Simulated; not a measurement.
# Cd7Mg12, r2SCAN: a self-consistent calculation at fixed positions

Program: an electronic-structure code (development build), plane waves with its own PAW datasets. The system is an isolated atom, molecule or cluster in a periodic box.

## Input

Lengths are in Å, energies in eV and positions fractional. Keys for the starting density, mixing and convergence are left out.

```yaml
crystal:
  lattice:
    - [18.016588, 0.0, 0.0]
    - [0.0, 18.387898, 0.0]
    - [0.0, 0.0, 18.3582]
  atoms:
    - { symbol: Cd, position: [0.304500974, 0.4228926, 0.639979194] }
    - { symbol: Mg, position: [0.417982162, 0.335513444, 0.570667851] }
    - { symbol: Mg, position: [0.320414619, 0.439060255, 0.475677141] }
    - { symbol: Cd, position: [0.368651437, 0.298352126, 0.412561699] }
    - { symbol: Cd, position: [0.624649977, 0.483462748, 0.701165224] }
    - { symbol: Cd, position: [0.485162395, 0.481057026, 0.506088394] }
    - { symbol: Mg, position: [0.521122689, 0.600120961, 0.621741233] }
    - { symbol: Mg, position: [0.457655867, 0.45606893, 0.669698041] }
    - { symbol: Mg, position: [0.584745587, 0.368014378, 0.597644514] }
    - { symbol: Mg, position: [0.357461173, 0.560681027, 0.585603386] }
    - { symbol: Mg, position: [0.649183367, 0.511505169, 0.5445014] }
    - { symbol: Cd, position: [0.695499026, 0.371530327, 0.475363936] }
    - { symbol: Mg, position: [0.600366576, 0.472467153, 0.387497759] }
    - { symbol: Mg, position: [0.533775757, 0.326207401, 0.441682078] }
    - { symbol: Mg, position: [0.436606879, 0.448235688, 0.356421142] }
    - { symbol: Cd, position: [0.43765923, 0.701647874, 0.53131719] }
    - { symbol: Mg, position: [0.553954597, 0.618987355, 0.443796183] }
    - { symbol: Mg, position: [0.385098326, 0.58687097, 0.428138053] }
    - { symbol: Cd, position: [0.50607616, 0.584706805, 0.298834776] }
kpoints:
  mp_grid: { grid: [1, 1, 1], shift: [0.0, 0.0, 0.0] }
magnetization:
  spin_polarized: false
scf:
  occupations: { method: gaussian, width: 0.0323 }
  lower_state_search: "off"
hamiltonian:
  pseudopotentials: { kind: paw }
  xc: r2scan
basis:
  ecutwfc: 500
```

## Result

- Free energy: -80980.8700 eV per cell, -4262.1511 eV per atom (its zero depends on the PAW datasets)
- Energy extrapolated to zero smearing: -80980.8631 eV per cell
- Valence electrons: 260
- k-points at the start of the run: 1
- Spin: not polarised

Electrons near each atom are the smooth valence density's integral over a sphere (radii in Å: Cd 1.40, Mg 1.40). The spheres may overlap, only waves up to 11 Å⁻¹ are summed, and the values aren't ionic charges.

| Atom | Electrons |
|---|---|
| Cd 1 | 18.68 |
| Mg 2 | 8.81 |
| Mg 3 | 8.81 |
| Cd 4 | 18.64 |
| Cd 5 | 18.65 |
| Cd 6 | 18.83 |
| Mg 7 | 8.78 |
| Mg 8 | 8.84 |
| Mg 9 | 8.81 |
| Mg 10 | 8.82 |
| Mg 11 | 8.81 |
| Cd 12 | 18.65 |
| Mg 13 | 8.81 |
| Mg 14 | 8.77 |
| Mg 15 | 8.81 |
| Cd 16 | 18.66 |
| Mg 17 | 8.81 |
| Mg 18 | 8.82 |
| Cd 19 | 18.65 |

Long-wave Fourier components of the smooth valence density, as its integral over the cell times exp(-iG·r), in electrons:

| h k l | d, Å | Re | Im |
|---|---|---|---|
| 0 1 0 | 18.388 | -196 | -31.5 |
| 0 0 1 | 18.358 | -198 | 12.7 |
| 1 0 0 | 18.017 | -194 | -18.1 |
| 0 1 1 | 12.992 | 147 | 11.3 |
| 0 1 -1 | 12.992 | 138 | 45.0 |
| 1 1 0 | 12.869 | 144 | 14.4 |
| 1 -1 0 | 12.869 | 146 | -3.32 |
| 1 0 1 | 12.859 | 145 | 16.1 |
| 1 0 -1 | 12.859 | 146 | 19.1 |
| 1 1 1 | 10.538 | -111 | -10.8 |
| 1 1 -1 | 10.538 | -102 | -22.9 |
| 1 -1 1 | 10.538 | -98.1 | 5.20 |
| 1 -1 -1 | 10.538 | -104 | -0.81 |
| 0 2 0 | 9.194 | 69.8 | 37.7 |

This state isn't known to be the ground state.
